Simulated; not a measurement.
# Au2Cr2Se10, a composed functional: a self-consistent calculation at fixed positions

Program: an electronic-structure code (development build), plane waves with its own PAW datasets. The cell is a known structure type with other elements put in, then strained and with its atoms displaced. It was generated, and needn't be a real material.

## Input

Lengths are in Å, energies in eV and positions fractional. Keys for the starting density, mixing and convergence are left out.

```yaml
crystal:
  lattice:
    - [5.606674, 3.991602, -0.162527]
    - [5.658509, -4.062348, 0.014273]
    - [4.278111, 0.161144, -8.356032]
  atoms:
    - { symbol: Au, position: [0.553117, 0.468662, 0.736987] }
    - { symbol: Au, position: [0.465906, 0.527697, 0.232489] }
    - { symbol: Cr, position: [0.010024, 0.022781, 0.991013] }
    - { symbol: Cr, position: [0.965129, 0.02016, 0.518181] }
    - { symbol: Se, position: [0.912635, 0.061594, 0.763373] }
    - { symbol: Se, position: [0.054135, 0.91326, 0.26392] }
    - { symbol: Se, position: [0.721508, 0.294932, 0.015907] }
    - { symbol: Se, position: [0.696742, 0.256745, 0.451043] }
    - { symbol: Se, position: [0.306881, 0.652014, 0.945995] }
    - { symbol: Se, position: [0.311139, 0.715384, 0.525497] }
    - { symbol: Se, position: [0.739243, 0.80727, 0.100538] }
    - { symbol: Se, position: [0.223284, 0.293807, 0.355122] }
    - { symbol: Se, position: [0.260689, 0.22224, 0.907127] }
    - { symbol: Se, position: [0.788625, 0.740353, 0.619482] }
kpoints:
  mp_grid: { grid: [3, 3, 2], shift: [0.0, 0.5, 0.5] }
magnetization:
  spin_polarized: false
scf:
  occupations: { method: fermi_dirac, width: 0.0427 }
  lower_state_search: "off"
hamiltonian:
  pseudopotentials: { kind: paw }
  xc: { exchange: r2scan, correlation: pbesol }
basis:
  ecutwfc: 500
```

## Result

- Free energy: -87960.6197 eV per cell, -6282.9014 eV per atom (its zero depends on the PAW datasets)
- Energy extrapolated to zero smearing: -87960.5697 eV per cell
- Valence electrons: 226
- k-points at the start of the run: 9
- Spin: not polarised

Electrons near each atom are the smooth valence density's integral over a sphere (radii in Å: Au 1.40, Cr 1.40, Se 1.40). The spheres may overlap, only waves up to 11 Å⁻¹ are summed, and the values aren't ionic charges.

| Atom | Electrons |
|---|---|
| Au 1 | 17.79 |
| Au 2 | 17.71 |
| Cr 3 | 13.63 |
| Cr 4 | 13.70 |
| Se 5 | 15.04 |
| Se 6 | 14.86 |
| Se 7 | 14.95 |
| Se 8 | 14.97 |
| Se 9 | 14.87 |
| Se 10 | 14.74 |
| Se 11 | 14.80 |
| Se 12 | 14.92 |
| Se 13 | 14.89 |
| Se 14 | 14.91 |

Long-wave Fourier components of the smooth valence density, as its integral over the cell times exp(-iG·r), in electrons:

| h k l | d, Å | Re | Im |
|---|---|---|---|
| 0 0 1 | 8.293 | 4.92 | 1.37 |
| 0 1 0 | 6.359 | 4.18 | -4.30 |
| 1 0 0 | 6.163 | 4.51 | 7.11 |
| 1 0 1 | 5.956 | -16.9 | -2.58 |
| 0 1 1 | 5.844 | 2.94 | -5.09 |
| 1 1 1 | 5.571 | 3.07 | 1.42 |
| 1 1 0 | 4.978 | 80.6 | 12.3 |
| 0 1 -1 | 4.505 | -1.45 | -7.27 |
| 1 1 2 | 4.337 | 6.23 | 4.27 |
| 1 0 -1 | 4.322 | 9.14 | -4.03 |
| 0 0 2 | 4.146 | 19.8 | 5.65 |
| 1 0 2 | 4.112 | 59.4 | 5.81 |
| 1 -1 0 | 4.024 | 68.5 | 14.5 |
| 0 1 2 | 3.987 | 65.9 | -4.39 |

This state isn't known to be the ground state.
